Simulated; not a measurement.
# Sb2PrTi2, r2SCAN: a self-consistent calculation at fixed positions

Program: an electronic-structure code (development build), plane waves with its own PAW datasets. The cell is a known structure type with other elements put in, at an estimated volume. It was generated, and needn't be a real material.

## Input

Lengths are in Å, energies in eV and positions fractional. Keys for the starting density, mixing and convergence are left out.

```yaml
crystal:
  lattice:
    - [0.0, 4.45747351, 0.0]
    - [4.45747351, 0.0, 0.0]
    - [2.22873626, 2.22873626, -5.05459264]
  atoms:
    - { symbol: Sb, position: [0.375, 0.375, 0.25] }
    - { symbol: Sb, position: [0.625, 0.625, 0.75] }
    - { symbol: Pr, position: [0.0, 0.0, 0.0] }
    - { symbol: Ti, position: [0.75, 0.25, 0.5] }
    - { symbol: Ti, position: [0.25, 0.75, 0.5] }
kpoints:
  mp_grid: { grid: [5, 5, 4], shift: [0.0, 0.0, 0.5] }
magnetization:
  spin_polarized: true
scf:
  occupations: { method: fermi_dirac, width: 0.0705 }
hamiltonian:
  pseudopotentials: { kind: paw }
  xc: r2scan
basis:
  ecutwfc: 500
```

## Result

- Free energy: -24956.7669 eV per cell, -4991.3534 eV per atom (its zero depends on the PAW datasets)
- Energy extrapolated to zero smearing: -24956.7181 eV per cell
- Valence electrons: 67
- k-points at the start of the run: 30
- Spin: collinear
- Total spin moment of the cell: about 3.5 μB

Electrons near each atom are the smooth valence density's integral over a sphere (radii in Å: Sb 1.40, Pr 1.40, Ti 1.40). The spheres may overlap, only waves up to 11 Å⁻¹ are summed, and the values aren't ionic charges. The spin moments are the program's own, from other spheres that don't overlap.

| Atom | Electrons | Spin moment, μB |
|---|---|---|
| Sb 1 | 13.71 | -0.02 |
| Sb 2 | 13.71 | -0.02 |
| Pr 3 | 10.52 | 2.37 |
| Ti 4 | 11.25 | 0.32 |
| Ti 5 | 11.25 | 0.32 |

Long-wave Fourier components of the smooth valence density, as its integral over the cell times exp(-iG·r), in electrons:

| h k l | d, Å | Re | Im |
|---|---|---|---|
| 0 0 1 | 5.055 | -10.5 | 0.00 |
| 0 1 0 | 4.079 | -7.57 | 0.00 |
| 0 1 1 | 4.079 | -7.57 | 0.00 |
| 1 0 0 | 4.079 | -7.57 | 0.00 |
| 1 0 1 | 4.079 | -7.57 | 0.00 |
| 1 -1 0 | 3.152 | 9.34 | 0.00 |
| 1 1 1 | 3.152 | 9.34 | 0.00 |
| 0 1 2 | 2.688 | 16.2 | 0.00 |
| 0 1 -1 | 2.688 | 16.2 | 0.00 |
| 1 0 2 | 2.688 | 16.2 | 0.00 |
| 1 0 -1 | 2.688 | 16.2 | 0.00 |
| 1 1 0 | 2.675 | 17.9 | 0.00 |
| 1 1 2 | 2.675 | 17.9 | 0.00 |
| 1 -1 1 | 2.675 | 17.9 | 0.00 |

This state isn't known to be the ground state. An open f shell has many self-consistent states, and a run often ends in a higher one.
